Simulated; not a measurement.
# Ag2Br2N2H6Sn2Ga2, r2SCAN: a self-consistent calculation at fixed positions

Program: an electronic-structure code (development build), plane waves with its own PAW datasets. The cell is a stack of two films. It was generated, and needn't be a real material.

## Input

Lengths are in Å, energies in eV and positions fractional. Keys for the starting density, mixing and convergence are left out.

```yaml
crystal:
  lattice:
    - [5.21631, 0.061305, -0.102518]
    - [-0.051113, -4.31652, -0.121086]
    - [-0.306596, 0.434337, 15.05663]
  atoms:
    - { symbol: Ag, position: [0.702736, 0.924814, 0.461866] }
    - { symbol: Ag, position: [0.201591, 0.612732, 0.428295] }
    - { symbol: Br, position: [0.69403, 0.344331, 0.325687] }
    - { symbol: Br, position: [0.211324, 0.378379, 0.052123] }
    - { symbol: "N", position: [0.723794, 0.861426, 0.095761] }
    - { symbol: "N", position: [0.217282, 0.877809, 0.285569] }
    - { symbol: H, position: [0.736222, 0.005462, 0.156825] }
    - { symbol: H, position: [0.190449, 0.70703, 0.219788] }
    - { symbol: H, position: [0.841201, 0.743153, 0.090382] }
    - { symbol: H, position: [0.355128, 0.99553, 0.290162] }
    - { symbol: H, position: [0.078269, 0.012221, 0.280571] }
    - { symbol: H, position: [0.551909, 0.743614, 0.095665] }
    - { symbol: Sn, position: [0.477155, 0.103377, 0.693386] }
    - { symbol: Sn, position: [0.475699, 0.095011, 0.92936] }
    - { symbol: Ga, position: [0.99233, 0.608212, 0.576214] }
    - { symbol: Ga, position: [0.983149, 0.603963, 0.806211] }
kpoints:
  mp_grid: { grid: [4, 4, 2], shift: [0.0, 0.5, 0.0] }
magnetization:
  spin_polarized: false
scf:
  occupations: { method: fermi_dirac }
  lower_state_search: "off"
hamiltonian:
  pseudopotentials: { kind: paw }
  xc: r2scan
basis:
  ecutwfc: 500
```

## Result

- Free energy: -41313.7908 eV per cell, -2582.1119 eV per atom (its zero depends on the PAW datasets)
- Energy extrapolated to zero smearing: -41313.7035 eV per cell
- Valence electrons: 122
- k-points at the start of the run: 16
- Spin: not polarised

Electrons near each atom are the smooth valence density's integral over a sphere (radii in Å: Ag 1.40, Br 1.40, N 1.02, H 0.66, Sn 1.40, Ga 1.40). The spheres may overlap, only waves up to 11 Å⁻¹ are summed, and the values aren't ionic charges.

| Atom | Electrons |
|---|---|
| Ag 1 | 17.88 |
| Ag 2 | 17.91 |
| Br 3 | 6.06 |
| Br 4 | 6.10 |
| N 5 | 5.61 |
| N 6 | 5.53 |
| H 7 | 0.84 |
| H 8 | 0.68 |
| H 9 | 1.46 |
| H 10 | 1.30 |
| H 11 | 1.12 |
| H 12 | 0.96 |
| Sn 13 | 11.92 |
| Sn 14 | 11.94 |
| Ga 15 | 11.66 |
| Ga 16 | 11.49 |

Long-wave Fourier components of the smooth valence density, as its integral over the cell times exp(-iG·r), in electrons:

| h k l | d, Å | Re | Im |
|---|---|---|---|
| 0 0 1 | 15.029 | -26.1 | 3.35 |
| 0 0 2 | 7.515 | 19.4 | 18.3 |
| 1 0 0 | 5.212 | -0.07 | -1.61 |
| 0 0 3 | 5.010 | -5.33 | -19.7 |
| 1 0 -1 | 4.988 | -9.15 | -3.13 |
| 1 0 1 | 4.863 | -12.5 | -3.08 |
| 1 0 -2 | 4.367 | -7.10 | 6.35 |
| 0 1 0 | 4.310 | 3.99 | 19.4 |
| 0 1 -1 | 4.208 | -0.86 | -18.8 |
| 1 0 2 | 4.203 | 4.39 | 2.19 |
| 0 1 1 | 4.081 | 12.9 | -21.6 |
| 0 1 -2 | 3.835 | 6.22 | 11.7 |
| 0 0 4 | 3.757 | 1.97 | 10.5 |
| 1 0 -3 | 3.688 | -19.8 | -12.5 |

This state isn't known to be the ground state.
